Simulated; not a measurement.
# P2Fe2Se6, r2SCAN: a self-consistent calculation at fixed positions

Program: an electronic-structure code (development build), plane waves with its own PAW datasets. The cell is strained, with displaced atoms. It was generated, and needn't be a real material.

## Input

Lengths are in Å, energies in eV and positions fractional. Keys for the starting density, mixing and convergence are left out.

```yaml
crystal:
  lattice:
    - [6.466048, -0.15398, -0.130002]
    - [-3.366374, 5.317957, -0.024787]
    - [-3.414427, 1.714757, 6.666227]
  atoms:
    - { symbol: P, position: [0.562225, 0.47283, 0.698627] }
    - { symbol: Fe, position: [0.842526, 0.134218, 0.49279] }
    - { symbol: Fe, position: [0.180201, 0.87205, 0.481261] }
    - { symbol: Se, position: [0.573263, 0.057259, 0.757026] }
    - { symbol: Se, position: [0.966474, 0.765444, 0.747496] }
    - { symbol: Se, position: [0.209496, 0.429007, 0.738905] }
    - { symbol: P, position: [0.467032, 0.556319, 0.316172] }
    - { symbol: Se, position: [0.374494, 0.921762, 0.205704] }
    - { symbol: Se, position: [0.069386, 0.281595, 0.24235] }
    - { symbol: Se, position: [0.746513, 0.573059, 0.246705] }
kpoints:
  mp_grid: { grid: [4, 4, 3], shift: [0.0, 0.0, 0.5] }
magnetization:
  spin_polarized: false
scf:
  occupations: { method: gaussian, width: 0.1379 }
  lower_state_search: "off"
hamiltonian:
  pseudopotentials: { kind: paw }
  xc: r2scan
basis:
  ecutwfc: 500
```

## Result

- Free energy: -43356.1870 eV per cell, -4335.6187 eV per atom (its zero depends on the PAW datasets)
- Energy extrapolated to zero smearing: -43356.1829 eV per cell
- Valence electrons: 138
- k-points at the start of the run: 26
- Spin: not polarised

Electrons near each atom are the smooth valence density's integral over a sphere (radii in Å: P 1.39, Fe 1.40, Se 1.40). The spheres may overlap, only waves up to 11 Å⁻¹ are summed, and the values aren't ionic charges.

| Atom | Electrons |
|---|---|
| P 1 | 4.60 |
| Fe 2 | 15.25 |
| Fe 3 | 15.31 |
| Se 4 | 14.91 |
| Se 5 | 15.13 |
| Se 6 | 14.96 |
| P 7 | 5.05 |
| Se 8 | 14.91 |
| Se 9 | 15.22 |
| Se 10 | 15.21 |

Long-wave Fourier components of the smooth valence density, as its integral over the cell times exp(-iG·r), in electrons:

| h k l | d, Å | Re | Im |
|---|---|---|---|
| 0 0 1 | 6.624 | -27.8 | -1.76 |
| 1 -1 -1 | 5.436 | 4.24 | 0.97 |
| 1 0 0 | 5.121 | 14.3 | -6.56 |
| 0 1 0 | 5.106 | 11.6 | 2.22 |
| 1 -1 0 | 4.857 | -13.4 | -0.62 |
| 1 0 -1 | 4.836 | -14.2 | -1.48 |
| 0 1 1 | 4.565 | -13.8 | 4.63 |
| 1 -1 -2 | 3.756 | -3.02 | -1.67 |
| 0 1 -1 | 3.668 | -9.61 | -1.73 |
| 1 0 1 | 3.556 | -12.7 | 0.11 |
| 0 0 2 | 3.312 | -46.1 | -4.45 |
| 1 0 -2 | 3.280 | 10.9 | -0.22 |
| 2 -1 -1 | 3.228 | -11.2 | -6.27 |
| 1 -1 1 | 3.219 | 0.12 | -4.11 |

This state isn't known to be the ground state.
